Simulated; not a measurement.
# Ce2Ir4Si4, PBE +U: a self-consistent calculation at fixed positions

Program: an electronic-structure code (development build), plane waves with its own PAW datasets. The cell matches entry 1535978 of the Crystallography Open Database, at 1.028 times its volume per atom.

## Input

Lengths are in Å, energies in eV and positions fractional. Keys for the starting density, mixing and convergence are left out.

```yaml
crystal:
  lattice:
    - [0.0, 4.12646041, 0.0]
    - [2.0632302, -2.0632302, 5.13238733]
    - [-4.12646041, 0.0, 10.26477466]
  atoms:
    - { symbol: Ce, position: [0.0, 0.0, 0.0] }
    - { symbol: Ce, position: [0.5, 0.0, 0.5] }
    - { symbol: Ir, position: [0.125, 0.25, 0.625] }
    - { symbol: Ir, position: [0.625, 0.25, 0.125] }
    - { symbol: Ir, position: [0.375, 0.75, 0.875] }
    - { symbol: Ir, position: [0.875, 0.75, 0.375] }
    - { symbol: Si, position: [0.1879, 0.3758, 0.1879] }
    - { symbol: Si, position: [0.6879, 0.3758, 0.6879] }
    - { symbol: Si, position: [0.3121, 0.6242, 0.3121] }
    - { symbol: Si, position: [0.8121, 0.6242, 0.8121] }
kpoints:
  mp_grid: { grid: [5, 5, 3], shift: [0.0, 0.0, 0.5] }
magnetization:
  spin_polarized: true
scf:
  occupations: { method: fermi_dirac }
hamiltonian:
  pseudopotentials: { kind: paw }
  xc: pbe
  hubbard:
    projectors: all-electron-ortho-atomic
    sites: [{ species: Ce, l: f, u_eff: 6.8 }]
basis:
  ecutwfc: 420
```

## Result

- Free energy: -63444.3000 eV per cell, -6344.4300 eV per atom (its zero depends on the PAW datasets)
- Energy extrapolated to zero smearing: -63444.2348 eV per cell
- Valence electrons: 108
- k-points at the start of the run: 24
- Spin: collinear
- Total spin moment of the cell: about 2.1 μB

Electrons near each atom are the smooth valence density's integral over a sphere (radii in Å: Ce 1.40, Ir 1.40, Si 1.40). The spheres may overlap, only waves up to 11 Å⁻¹ are summed, and the values aren't ionic charges. The spin moments are the program's own, from other spheres that don't overlap.

| Atom | Electrons | Spin moment, μB |
|---|---|---|
| Ce 1 | 9.34 | 0.99 |
| Ce 2 | 9.34 | 0.99 |
| Ir 3 | 16.19 | 0.00 |
| Ir 4 | 16.19 | 0.00 |
| Ir 5 | 16.19 | 0.00 |
| Ir 6 | 16.19 | 0.00 |
| Si 7 | 3.90 | 0.00 |
| Si 8 | 3.90 | 0.00 |
| Si 9 | 3.90 | 0.00 |
| Si 10 | 3.90 | 0.00 |

Long-wave Fourier components of the smooth valence density, as its integral over the cell times exp(-iG·r), in electrons:

| h k l | d, Å | Re | Im |
|---|---|---|---|
| 0 1 2 | 5.132 | -39.2 | 0.00 |
| 1 0 1 | 3.829 | 7.68 | 0.00 |
| 1 -1 -1 | 3.829 | 7.68 | 0.00 |
| 0 0 2 | 3.829 | 7.68 | 0.00 |
| 0 1 0 | 3.829 | 7.68 | 0.00 |
| 1 0 -1 | 2.918 | -26.2 | 0.00 |
| 1 -1 1 | 2.918 | -26.2 | 0.00 |
| 1 1 3 | 2.634 | 9.04 | 0.00 |
| 1 -2 -3 | 2.634 | 9.04 | 0.00 |
| 0 1 4 | 2.634 | 9.02 | 0.00 |
| 0 2 2 | 2.634 | 9.02 | 0.00 |
| 0 2 4 | 2.566 | 37.2 | 0.00 |
| 1 0 3 | 2.537 | 39.3 | 0.00 |
| 1 -1 -3 | 2.537 | 39.3 | 0.00 |

This state isn't known to be the ground state. An open f shell has many self-consistent states, and a run often ends in a higher one.
